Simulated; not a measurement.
# ClIrO6Sr2, r2SCAN: a self-consistent calculation at fixed positions

Program: an electronic-structure code (development build), plane waves with its own PAW datasets. The cell is a known structure type with other elements put in, then strained and with its atoms displaced. It was generated, and needn't be a real material.

## Input

Lengths are in Å, energies in eV and positions fractional. Keys for the starting density, mixing and convergence are left out.

```yaml
crystal:
  lattice:
    - [-0.024258, 4.125838, 4.124211]
    - [4.116634, -0.0202, 4.120153]
    - [4.106858, 4.112005, -0.010424]
  atoms:
    - { symbol: Cl, position: [0.487052, 0.512673, 0.498894] }
    - { symbol: Ir, position: [0.997469, 0.000762, 0.00326] }
    - { symbol: O, position: [0.733667, 0.224113, 0.279212] }
    - { symbol: O, position: [0.223745, 0.766513, 0.242986] }
    - { symbol: O, position: [0.219686, 0.739966, 0.785868] }
    - { symbol: O, position: [0.788427, 0.22577, 0.772256] }
    - { symbol: O, position: [0.19932, 0.251906, 0.766187] }
    - { symbol: O, position: [0.754061, 0.77069, 0.231516] }
    - { symbol: Sr, position: [0.288726, 0.212928, 0.233918] }
    - { symbol: Sr, position: [0.759598, 0.779391, 0.734591] }
kpoints:
  mp_grid: { grid: [4, 4, 4], shift: [0.0, 0.5, 0.5] }
magnetization:
  spin_polarized: false
scf:
  occupations: { method: fermi_dirac }
  lower_state_search: "off"
hamiltonian:
  pseudopotentials: { kind: paw }
  xc: r2scan
basis:
  ecutwfc: 500
```

## Result

- Free energy: -23549.4252 eV per cell, -2354.9425 eV per atom (its zero depends on the PAW datasets)
- Energy extrapolated to zero smearing: -23549.2978 eV per cell
- Valence electrons: 80
- k-points at the start of the run: 32
- Spin: not polarised

Electrons near each atom are the smooth valence density's integral over a sphere (radii in Å: Cl 1.28, Ir 1.40, O 0.95, Sr 1.40). The spheres may overlap, only waves up to 11 Å⁻¹ are summed, and the values aren't ionic charges.

| Atom | Electrons |
|---|---|
| Cl 1 | 6.05 |
| Ir 2 | 16.94 |
| O 3 | 5.58 |
| O 4 | 5.65 |
| O 5 | 5.61 |
| O 6 | 5.72 |
| O 7 | 5.67 |
| O 8 | 5.64 |
| Sr 9 | 7.93 |
| Sr 10 | 7.93 |

Long-wave Fourier components of the smooth valence density, as its integral over the cell times exp(-iG·r), in electrons:

| h k l | d, Å | Re | Im |
|---|---|---|---|
| 1 0 0 | 4.781 | 11.3 | 0.29 |
| 0 1 0 | 4.775 | 13.5 | 0.46 |
| 0 0 1 | 4.760 | 10.4 | -0.41 |
| 1 1 1 | 4.744 | 9.78 | -0.09 |
| 1 0 1 | 4.129 | 15.3 | 2.85 |
| 1 1 0 | 4.127 | 15.0 | 3.55 |
| 0 1 1 | 4.124 | 15.2 | -2.14 |
| 1 -1 0 | 2.930 | 12.5 | 1.34 |
| 1 0 -1 | 2.922 | 13.3 | -5.80 |
| 0 1 -1 | 2.921 | 12.4 | 2.10 |
| 2 1 1 | 2.917 | 13.5 | -0.64 |
| 1 2 1 | 2.912 | 12.5 | -2.33 |
| 1 1 2 | 2.906 | 12.9 | 3.41 |
| 1 -1 1 | 2.495 | 0.85 | 0.02 |

This state isn't known to be the ground state.
